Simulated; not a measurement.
# C2S2Mn2, r2SCAN: a self-consistent calculation at fixed positions

Program: an electronic-structure code (development build), plane waves with its own PAW datasets. The cell is a known structure type with other elements put in, at an estimated volume. It was generated, and needn't be a real material.

## Input

Lengths are in Å, energies in eV and positions fractional. Keys for the starting density, mixing and convergence are left out.

```yaml
crystal:
  lattice:
    - [3.22828757, 0.0, 0.0]
    - [0.0, 3.22828757, 0.0]
    - [0.0, 0.0, 7.33866929]
  atoms:
    - { symbol: C, position: [0.0, 0.0, 0.0] }
    - { symbol: C, position: [0.5, 0.5, 0.0] }
    - { symbol: S, position: [0.0, 0.5, 0.622] }
    - { symbol: S, position: [0.5, 0.0, 0.378] }
    - { symbol: Mn, position: [0.0, 0.5, 0.271] }
    - { symbol: Mn, position: [0.5, 0.0, 0.729] }
kpoints:
  mp_grid: { grid: [6, 6, 3], shift: [0.5, 0.5, 0.0] }
magnetization:
  spin_polarized: false
scf:
  occupations: { method: fermi_dirac }
  lower_state_search: "off"
hamiltonian:
  pseudopotentials: { kind: paw }
  xc: r2scan
basis:
  ecutwfc: 500
```

## Result

- Free energy: -10113.6129 eV per cell, -1685.6022 eV per atom (its zero depends on the PAW datasets)
- Energy extrapolated to zero smearing: -10113.4573 eV per cell
- Valence electrons: 50
- k-points at the start of the run: 12
- Spin: not polarised

Electrons near each atom are the smooth valence density's integral over a sphere (radii in Å: C 1.06, S 1.32, Mn 1.40). The spheres may overlap, only waves up to 11 Å⁻¹ are summed, and the values aren't ionic charges.

| Atom | Electrons |
|---|---|
| C 1 | 3.15 |
| C 2 | 3.15 |
| S 3 | 5.45 |
| S 4 | 5.45 |
| Mn 5 | 14.47 |
| Mn 6 | 14.47 |

Long-wave Fourier components of the smooth valence density, as its integral over the cell times exp(-iG·r), in electrons:

| h k l | d, Å | Re | Im |
|---|---|---|---|
| 0 0 1 | 7.339 | -3.90 | 0.00 |
| 0 0 2 | 3.669 | -16.7 | 0.00 |
| 0 1 1 | 2.955 | 0.00 | 16.9 |
| 0 1 -1 | 2.955 | 0.00 | -16.9 |
| 1 0 1 | 2.955 | 0.00 | -16.9 |
| 1 0 -1 | 2.955 | 0.00 | 16.9 |
| 0 0 3 | 2.446 | 12.5 | 0.00 |
| 0 1 2 | 2.424 | 0.00 | -1.50 |
| 0 1 -2 | 2.424 | 0.00 | 1.50 |
| 1 0 2 | 2.424 | 0.00 | 1.50 |
| 1 0 -2 | 2.424 | 0.00 | -1.50 |
| 1 1 0 | 2.283 | -16.7 | 0.00 |
| 1 -1 0 | 2.283 | -16.7 | 0.00 |
| 1 1 1 | 2.180 | 6.45 | 0.00 |

This state isn't known to be the ground state.
